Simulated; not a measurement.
# In3Ce3Pd3, r2SCAN: a self-consistent calculation at fixed positions

Program: an electronic-structure code (development build), plane waves with its own PAW datasets. The cell matches entry 2203669 of the Crystallography Open Database, at 1.047 times its volume per atom.

## Input

Lengths are in Å, energies in eV and positions fractional. Keys for the starting density, mixing and convergence are left out.

```yaml
crystal:
  lattice:
    - [3.911198, 6.774391, 0.0]
    - [-3.911198, 6.774391, 0.0]
    - [0.0, 0.0, 4.080977]
  atoms:
    - { symbol: In, position: [0.2487, 0.7513, 0.5] }
    - { symbol: In, position: [0.7513, 0.0, 0.5] }
    - { symbol: In, position: [0.0, 0.2487, 0.5] }
    - { symbol: Ce, position: [0.5868, 0.4132, 0.0] }
    - { symbol: Ce, position: [0.4132, 0.0, 0.0] }
    - { symbol: Ce, position: [0.0, 0.5868, 0.0] }
    - { symbol: Pd, position: [0.3333, 0.3334, 0.5] }
    - { symbol: Pd, position: [0.6667, 0.6666, 0.5] }
    - { symbol: Pd, position: [0.0, 0.0, 0.0] }
kpoints:
  mp_grid: { grid: [3, 3, 5], shift: [0.0, 0.0, 0.0] }
magnetization:
  spin_polarized: false
scf:
  occupations: { method: fermi_dirac, width: 0.0179 }
  lower_state_search: standard
hamiltonian:
  pseudopotentials: { kind: paw }
  xc: r2scan
basis:
  ecutwfc: 500
```

## Result

- Free energy: -57568.5725 eV per cell, -6396.5081 eV per atom (its zero depends on the PAW datasets)
- Energy extrapolated to zero smearing: -57568.5634 eV per cell
- Valence electrons: 129
- k-points at the start of the run: 12
- Spin: not polarised

Electrons near each atom are the smooth valence density's integral over a sphere (radii in Å: In 1.40, Ce 1.40, Pd 1.40). The spheres may overlap, only waves up to 11 Å⁻¹ are summed, and the values aren't ionic charges.

| Atom | Electrons |
|---|---|
| In 1 | 11.54 |
| In 2 | 11.53 |
| In 3 | 11.54 |
| Ce 4 | 9.24 |
| Ce 5 | 9.24 |
| Ce 6 | 9.24 |
| Pd 7 | 17.31 |
| Pd 8 | 17.31 |
| Pd 9 | 17.35 |

Long-wave Fourier components of the smooth valence density, as its integral over the cell times exp(-iG·r), in electrons:

| h k l | d, Å | Re | Im |
|---|---|---|---|
| 0 1 0 | 6.774 | 4.81 | 0.00 |
| 1 0 0 | 6.774 | 4.83 | 0.00 |
| 1 1 0 | 6.774 | 4.83 | 0.00 |
| 0 0 1 | 4.081 | -22.1 | 0.00 |
| 1 2 0 | 3.911 | 24.3 | 5.82 |
| 1 -1 0 | 3.911 | 24.3 | 5.82 |
| 2 1 0 | 3.911 | 24.3 | -5.82 |
| 0 1 1 | 3.496 | 13.4 | 0.00 |
| 0 1 -1 | 3.496 | 13.4 | 0.00 |
| 1 0 1 | 3.496 | 13.4 | 0.00 |
| 1 0 -1 | 3.496 | 13.4 | 0.00 |
| 1 1 1 | 3.496 | 13.4 | 0.00 |
| 1 1 -1 | 3.496 | 13.4 | 0.00 |
| 0 2 0 | 3.387 | 2.07 | 0.00 |

This state isn't known to be the ground state.
